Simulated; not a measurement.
# Si2Rh4Ce2, PBE: a self-consistent calculation at fixed positions

Program: an electronic-structure code (development build), plane waves with its own PAW datasets. The cell is strained, with displaced atoms. It was generated, and needn't be a real material.

## Input

Lengths are in Å, energies in eV and positions fractional. Keys for the starting density, mixing and convergence are left out.

```yaml
crystal:
  lattice:
    - [4.137514, -0.028716, 0.041583]
    - [2.131749, -8.794028, -0.068863]
    - [-0.041853, -0.041136, -4.129405]
  atoms:
    - { symbol: Si, position: [0.332086, 0.390522, 0.723794] }
    - { symbol: Si, position: [0.700932, 0.646793, 0.307807] }
    - { symbol: Rh, position: [0.705293, 0.500075, 0.711138] }
    - { symbol: Rh, position: [0.224573, 0.474996, 0.25197] }
    - { symbol: Ce, position: [0.163939, 0.799305, 0.772007] }
    - { symbol: Ce, position: [0.888213, 0.168045, 0.259193] }
    - { symbol: Rh, position: [0.465999, 0.104137, 0.723335] }
    - { symbol: Rh, position: [0.584884, 0.910441, 0.299232] }
kpoints:
  mp_grid: { grid: [5, 2, 4], shift: [0.5, 0.0, 0.5] }
magnetization:
  spin_polarized: true
scf:
  occupations: { method: fermi_dirac, width: 0.0251 }
hamiltonian:
  pseudopotentials: { kind: paw }
  xc: pbe
basis:
  ecutwfc: 420
```

## Result

- Free energy: -40039.1118 eV per cell, -5004.8890 eV per atom (its zero depends on the PAW datasets)
- Energy extrapolated to zero smearing: -40039.0983 eV per cell
- Valence electrons: 100
- k-points at the start of the run: 20
- Spin: collinear
- Total spin moment of the cell: about 1.2 μB

Electrons near each atom are the smooth valence density's integral over a sphere (radii in Å: Si 1.40, Rh 1.40, Ce 1.40). The spheres may overlap, only waves up to 11 Å⁻¹ are summed, and the values aren't ionic charges. The spin moments are the program's own, from other spheres that don't overlap.

| Atom | Electrons | Spin moment, μB |
|---|---|---|
| Si 1 | 4.78 | 0.00 |
| Si 2 | 4.06 | 0.00 |
| Rh 3 | 16.82 | 0.01 |
| Rh 4 | 16.66 | 0.01 |
| Ce 5 | 9.31 | 0.54 |
| Ce 6 | 9.36 | 0.48 |
| Rh 7 | 16.39 | -0.05 |
| Rh 8 | 16.47 | -0.04 |

Long-wave Fourier components of the smooth valence density, as its integral over the cell times exp(-iG·r), in electrons:

| h k l | d, Å | Re | Im |
|---|---|---|---|
| 0 1 0 | 8.778 | -1.92 | -2.28 |
| 0 2 0 | 4.389 | 25.8 | 1.33 |
| 0 0 1 | 4.128 | -10.2 | 0.12 |
| 1 1 0 | 4.039 | -13.9 | 4.62 |
| 1 0 0 | 4.013 | -18.6 | 2.27 |
| 0 1 1 | 3.765 | 2.04 | -1.53 |
| 0 1 -1 | 3.707 | -4.04 | 1.68 |
| 1 2 0 | 3.401 | -9.12 | 3.87 |
| 1 -1 0 | 3.355 | -11.5 | 3.31 |
| 0 2 1 | 3.038 | 9.27 | -2.78 |
| 0 2 -1 | 2.977 | -19.1 | 1.79 |
| 0 3 0 | 2.926 | -31.6 | -7.06 |
| 1 0 -1 | 2.913 | 10.1 | 2.96 |
| 1 1 -1 | 2.909 | -6.18 | -5.24 |

This state isn't known to be the ground state. An open f shell has many self-consistent states, and a run often ends in a higher one.
